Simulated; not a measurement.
# Ca2Pd6O8, PBE: a self-consistent calculation at fixed positions

Program: an electronic-structure code (development build), plane waves with its own PAW datasets. The cell is a slab in vacuum. It was generated, and needn't be a real material.

## Input

Lengths are in Å, energies in eV and positions fractional. Keys for the starting density, mixing and convergence are left out.

```yaml
crystal:
  lattice:
    - [5.900628, 0.0, 0.0]
    - [0.046322, -5.946062, 0.0]
    - [0.0, 0.0, 19.5603848]
  atoms:
    - { symbol: Ca, position: [0.959945, 0.996663, 0.55077412] }
    - { symbol: Ca, position: [0.493675, 0.48433, 0.39128881] }
    - { symbol: Pd, position: [0.967821, 0.278215, 0.38254921] }
    - { symbol: Pd, position: [0.731458, 0.507953, 0.52178968] }
    - { symbol: Pd, position: [0.030892, 0.756752, 0.39072244] }
    - { symbol: Pd, position: [0.228427, 0.499173, 0.53457807] }
    - { symbol: Pd, position: [0.487639, 0.022537, 0.45323944] }
    - { symbol: Pd, position: [0.467351, 0.009881, 0.60232731] }
    - { symbol: O, position: [0.227763, 0.270544, 0.61642978] }
    - { symbol: O, position: [0.735716, 0.270592, 0.46830619] }
    - { symbol: O, position: [0.74161, 0.744115, 0.61745079] }
    - { symbol: O, position: [0.244888, 0.754627, 0.46547865] }
    - { symbol: O, position: [0.710344, 0.756769, 0.46006336] }
    - { symbol: O, position: [0.273813, 0.769126, 0.59945938] }
    - { symbol: O, position: [0.251394, 0.210065, 0.451787] }
    - { symbol: O, position: [0.779484, 0.236974, 0.60603663] }
kpoints:
  mp_grid: { grid: [3, 3, 1], shift: [0.0, 0.0, 0.0] }
magnetization:
  spin_polarized: false
scf:
  occupations: { method: fermi_dirac }
hamiltonian:
  pseudopotentials: { kind: paw }
  xc: pbe
basis:
  ecutwfc: 420
efield:
  axis: 3
  dipole_correction: true
```

## Result

- Free energy: -49995.9812 eV per cell, -3124.7488 eV per atom (its zero depends on the PAW datasets)
- Energy extrapolated to zero smearing: -49995.7487 eV per cell
- Valence electrons: 176
- k-points at the start of the run: 5
- Spin: not polarised

Electrons near each atom are the smooth valence density's integral over a sphere (radii in Å: Ca 1.40, Pd 1.40, O 0.95). The spheres may overlap, only waves up to 11 Å⁻¹ are summed, and the values aren't ionic charges.

| Atom | Electrons |
|---|---|
| Ca 1 | 8.66 |
| Ca 2 | 8.47 |
| Pd 3 | 17.11 |
| Pd 4 | 17.81 |
| Pd 5 | 17.22 |
| Pd 6 | 17.23 |
| Pd 7 | 17.77 |
| Pd 8 | 17.32 |
| O 9 | 5.40 |
| O 10 | 5.74 |
| O 11 | 5.36 |
| O 12 | 5.62 |
| O 13 | 5.64 |
| O 14 | 5.56 |
| O 15 | 5.68 |
| O 16 | 5.43 |

Long-wave Fourier components of the smooth valence density, as its integral over the cell times exp(-iG·r), in electrons:

| h k l | d, Å | Re | Im |
|---|---|---|---|
| 0 0 1 | 19.560 | -152 | -4.96 |
| 0 0 2 | 9.780 | 90.4 | 6.63 |
| 0 0 3 | 6.520 | -21.9 | -4.51 |
| 0 1 0 | 5.946 | -1.08 | -2.71 |
| 1 0 0 | 5.900 | -0.73 | -2.62 |
| 0 1 1 | 5.689 | 1.20 | 9.48 |
| 0 1 -1 | 5.689 | 3.52 | -6.31 |
| 1 0 1 | 5.649 | 4.83 | -14.3 |
| 1 0 -1 | 5.649 | 2.04 | 18.3 |
| 0 1 2 | 5.081 | -4.52 | -8.32 |
| 0 1 -2 | 5.081 | -7.38 | 10.2 |
| 1 0 2 | 5.052 | -11.6 | 21.5 |
| 1 0 -2 | 5.052 | -7.17 | -21.6 |
| 0 0 4 | 4.890 | -25.5 | 0.87 |

This state isn't known to be the ground state.
